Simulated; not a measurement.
# Mg4Pt2Si2, a composed functional: a self-consistent calculation at fixed positions

Program: an electronic-structure code (development build), plane waves with its own PAW datasets. The cell matches entry 9007784 of the Crystallography Open Database, at 0.988 times its volume per atom.

## Input

Lengths are in Å, energies in eV and positions fractional. Keys for the starting density, mixing and convergence are left out.

```yaml
crystal:
  lattice:
    - [4.23645276, 0.0, 0.0]
    - [-2.11822638, 3.66887366, 0.0]
    - [0.0, 0.0, 8.50676528]
  atoms:
    - { symbol: Mg, position: [0.33333, 0.66667, 0.5782] }
    - { symbol: Mg, position: [0.66666, 0.33333, 0.0782] }
    - { symbol: Mg, position: [0.33333, 0.66667, 0.9218] }
    - { symbol: Mg, position: [0.66667, 0.33334, 0.4218] }
    - { symbol: Pt, position: [0.33333, 0.66667, 0.25] }
    - { symbol: Pt, position: [0.66666, 0.33333, 0.75] }
    - { symbol: Si, position: [0.0, 0.0, 0.25] }
    - { symbol: Si, position: [0.0, 0.0, 0.75] }
kpoints:
  mp_grid: { grid: [5, 5, 2], shift: [0.0, 0.0, 0.0] }
magnetization:
  spin_polarized: false
scf:
  occupations: { method: fermi_dirac }
  lower_state_search: "off"
hamiltonian:
  pseudopotentials: { kind: paw }
  xc:
    exchange: { pbe: { weight: 1.0, kappa: 1.018, mu: 0.2646 } }
    correlation: pbesol
basis:
  ecutwfc: 420
```

## Result

- Free energy: -34262.6124 eV per cell, -4282.8266 eV per atom (its zero depends on the PAW datasets)
- Energy extrapolated to zero smearing: -34262.5689 eV per cell
- Valence electrons: 84
- k-points at the start of the run: 10
- Spin: not polarised

Electrons near each atom are the smooth valence density's integral over a sphere (radii in Å: Mg 1.40, Pt 1.40, Si 1.40). The spheres may overlap, only waves up to 11 Å⁻¹ are summed, and the values aren't ionic charges.

| Atom | Electrons |
|---|---|
| Mg 1 | 9.14 |
| Mg 2 | 9.14 |
| Mg 3 | 9.14 |
| Mg 4 | 9.14 |
| Pt 5 | 17.28 |
| Pt 6 | 17.28 |
| Si 7 | 3.59 |
| Si 8 | 3.59 |

Long-wave Fourier components of the smooth valence density, as its integral over the cell times exp(-iG·r), in electrons:

| h k l | d, Å | Re | Im |
|---|---|---|---|
| 0 0 2 | 4.253 | -14.0 | 0.00 |
| 1 0 0 | 3.669 | -24.8 | 0.00 |
| 1 -1 0 | 3.669 | -24.8 | 0.00 |
| 0 1 0 | 3.669 | -24.8 | 0.00 |
| 1 0 1 | 3.369 | -8.62 | 0.00 |
| 1 0 -1 | 3.369 | 8.62 | 0.00 |
| 1 -1 1 | 3.369 | 8.62 | 0.00 |
| 1 -1 -1 | 3.369 | -8.62 | 0.00 |
| 0 1 1 | 3.369 | 8.62 | 0.00 |
| 0 1 -1 | 3.369 | -8.62 | 0.00 |
| 0 1 2 | 2.778 | 0.78 | 0.00 |
| 0 1 -2 | 2.778 | 0.78 | 0.00 |
| 1 0 2 | 2.778 | 0.78 | 0.00 |
| 1 0 -2 | 2.778 | 0.78 | 0.00 |

This state isn't known to be the ground state.
